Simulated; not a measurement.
# KAlS2O8, r2SCAN: a self-consistent calculation at fixed positions

Program: an electronic-structure code (development build), plane waves with its own PAW datasets. The cell is strained, with displaced atoms. It was generated, and needn't be a real material.

## Input

Lengths are in Å, energies in eV and positions fractional. Keys for the starting density, mixing and convergence are left out.

```yaml
crystal:
  lattice:
    - [4.676819, 0.013261, -0.037456]
    - [-2.326925, 4.029898, 0.045551]
    - [-0.063355, 0.052389, 7.868688]
  atoms:
    - { symbol: K, position: [0.925505, 0.939266, 0.003423] }
    - { symbol: Al, position: [0.019533, 0.970159, 0.490516] }
    - { symbol: S, position: [0.319165, 0.684395, 0.229067] }
    - { symbol: S, position: [0.727225, 0.328977, 0.793673] }
    - { symbol: O, position: [0.321562, 0.678019, 0.01679] }
    - { symbol: O, position: [0.671599, 0.306755, 0.990386] }
    - { symbol: O, position: [0.292975, 0.287329, 0.317133] }
    - { symbol: O, position: [0.631608, 0.965832, 0.319678] }
    - { symbol: O, position: [0.982852, 0.671102, 0.310707] }
    - { symbol: O, position: [0.376197, 0.358758, 0.682154] }
    - { symbol: O, position: [0.989092, 0.653166, 0.648175] }
    - { symbol: O, position: [0.714375, 0.978532, 0.695642] }
kpoints:
  mp_grid: { grid: [5, 5, 3], shift: [0.5, 0.5, 0.0] }
magnetization:
  spin_polarized: false
scf:
  occupations: { method: fermi_dirac }
  lower_state_search: "off"
hamiltonian:
  pseudopotentials: { kind: paw }
  xc: r2scan
basis:
  ecutwfc: 500
```

## Result

- Free energy: -8434.0832 eV per cell, -702.8403 eV per atom (its zero depends on the PAW datasets)
- Energy extrapolated to zero smearing: -8434.0788 eV per cell
- Valence electrons: 72
- k-points at the start of the run: 38
- Spin: not polarised

Electrons near each atom are the smooth valence density's integral over a sphere (radii in Å: K 1.40, Al 1.40, S 1.32, O 0.95). The spheres may overlap, only waves up to 11 Å⁻¹ are summed, and the values aren't ionic charges.

| Atom | Electrons |
|---|---|
| K 1 | 7.97 |
| Al 2 | 2.48 |
| S 3 | 6.96 |
| S 4 | 6.44 |
| O 5 | 5.63 |
| O 6 | 5.73 |
| O 7 | 5.59 |
| O 8 | 5.78 |
| O 9 | 5.72 |
| O 10 | 5.48 |
| O 11 | 5.67 |
| O 12 | 5.55 |

Long-wave Fourier components of the smooth valence density, as the integral over the cell of the density times exp(-iG·r), in electrons:

| h k l | d, Å | Re | Im |
|---|---|---|---|
| 0 0 1 | 7.867 | 4.62 | -1.15 |
| 1 0 0 | 4.057 | 0.57 | 3.94 |
| 0 1 0 | 4.036 | 0.01 | 3.88 |
| 1 -1 0 | 4.036 | -1.55 | 0.51 |
| 0 0 2 | 3.934 | -8.04 | -0.56 |
| 1 -1 -1 | 3.622 | -5.69 | 0.75 |
| 1 0 -1 | 3.616 | 7.13 | 2.85 |
| 0 1 1 | 3.611 | 7.21 | -1.41 |
| 1 0 1 | 3.595 | -9.21 | 3.03 |
| 0 1 -1 | 3.572 | -4.78 | 2.21 |
| 1 -1 1 | 3.562 | 0.64 | 2.92 |
| 1 -1 -2 | 2.846 | -0.91 | -0.52 |
| 0 1 2 | 2.836 | 5.32 | 4.07 |
| 1 0 -2 | 2.834 | 4.42 | 2.61 |

This state isn't known to be the ground state.
